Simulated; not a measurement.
# Au3P3La3, r2SCAN: a self-consistent calculation at fixed positions

Program: an electronic-structure code (development build), plane waves with its own PAW datasets. The cell is a known structure type with other elements put in, at an estimated volume. It was generated, and needn't be a real material.

## Input

Lengths are in Å, energies in eV and positions fractional. Keys for the starting density, mixing and convergence are left out.

```yaml
crystal:
  lattice:
    - [7.50913, 0.0, 0.0]
    - [-3.754565, 6.503099, 0.0]
    - [0.0, 0.0, 4.193334]
  atoms:
    - { symbol: Au, position: [0.0, 0.0, 0.5] }
    - { symbol: P, position: [0.245, 0.0, 0.0] }
    - { symbol: P, position: [0.755, 0.755, 0.0] }
    - { symbol: P, position: [0.0, 0.245, 0.0] }
    - { symbol: Au, position: [0.3333, 0.6667, 0.0] }
    - { symbol: Au, position: [0.6667, 0.3333, 0.0] }
    - { symbol: La, position: [0.585, 0.0, 0.5] }
    - { symbol: La, position: [0.415, 0.415, 0.5] }
    - { symbol: La, position: [0.0, 0.585, 0.5] }
kpoints:
  mp_grid: { grid: [3, 3, 4], shift: [0.0, 0.0, 0.5] }
magnetization:
  spin_polarized: false
scf:
  occupations: { method: fermi_dirac }
  lower_state_search: "off"
hamiltonian:
  pseudopotentials: { kind: paw }
  xc: r2scan
basis:
  ecutwfc: 500
```

## Result

- Free energy: -60568.2736 eV per cell, -6729.8082 eV per atom (its zero depends on the PAW datasets)
- Energy extrapolated to zero smearing: -60568.2100 eV per cell
- Valence electrons: 105
- k-points at the start of the run: 8
- Spin: not polarised

Electrons near each atom are the smooth valence density's integral over a sphere (radii in Å: Au 1.40, P 1.39, La 1.40). The spheres may overlap, only waves up to 11 Å⁻¹ are summed, and the values aren't ionic charges.

| Atom | Electrons |
|---|---|
| Au 1 | 17.87 |
| P 2 | 4.29 |
| P 3 | 4.30 |
| P 4 | 4.29 |
| Au 5 | 18.00 |
| Au 6 | 18.00 |
| La 7 | 8.19 |
| La 8 | 8.19 |
| La 9 | 8.19 |

Long-wave Fourier components of the smooth valence density, as its integral over the cell times exp(-iG·r), in electrons:

| h k l | d, Å | Re | Im |
|---|---|---|---|
| 1 0 0 | 6.503 | -1.86 | 0.00 |
| 0 1 0 | 6.503 | -1.86 | 0.00 |
| 1 -1 0 | 6.503 | -1.88 | 0.00 |
| 0 0 1 | 4.193 | 5.12 | 0.00 |
| 1 1 0 | 3.755 | 32.3 | 5.26 |
| 2 -1 0 | 3.755 | 32.3 | -5.26 |
| 1 -2 0 | 3.755 | 32.3 | 5.26 |
| 0 1 1 | 3.524 | -20.4 | 0.00 |
| 0 1 -1 | 3.524 | -20.4 | 0.00 |
| 1 0 1 | 3.524 | -20.4 | 0.00 |
| 1 0 -1 | 3.524 | -20.4 | 0.00 |
| 1 -1 1 | 3.524 | -20.4 | 0.00 |
| 1 -1 -1 | 3.524 | -20.4 | 0.00 |
| 2 0 0 | 3.252 | 6.64 | 0.00 |

This state isn't known to be the ground state.
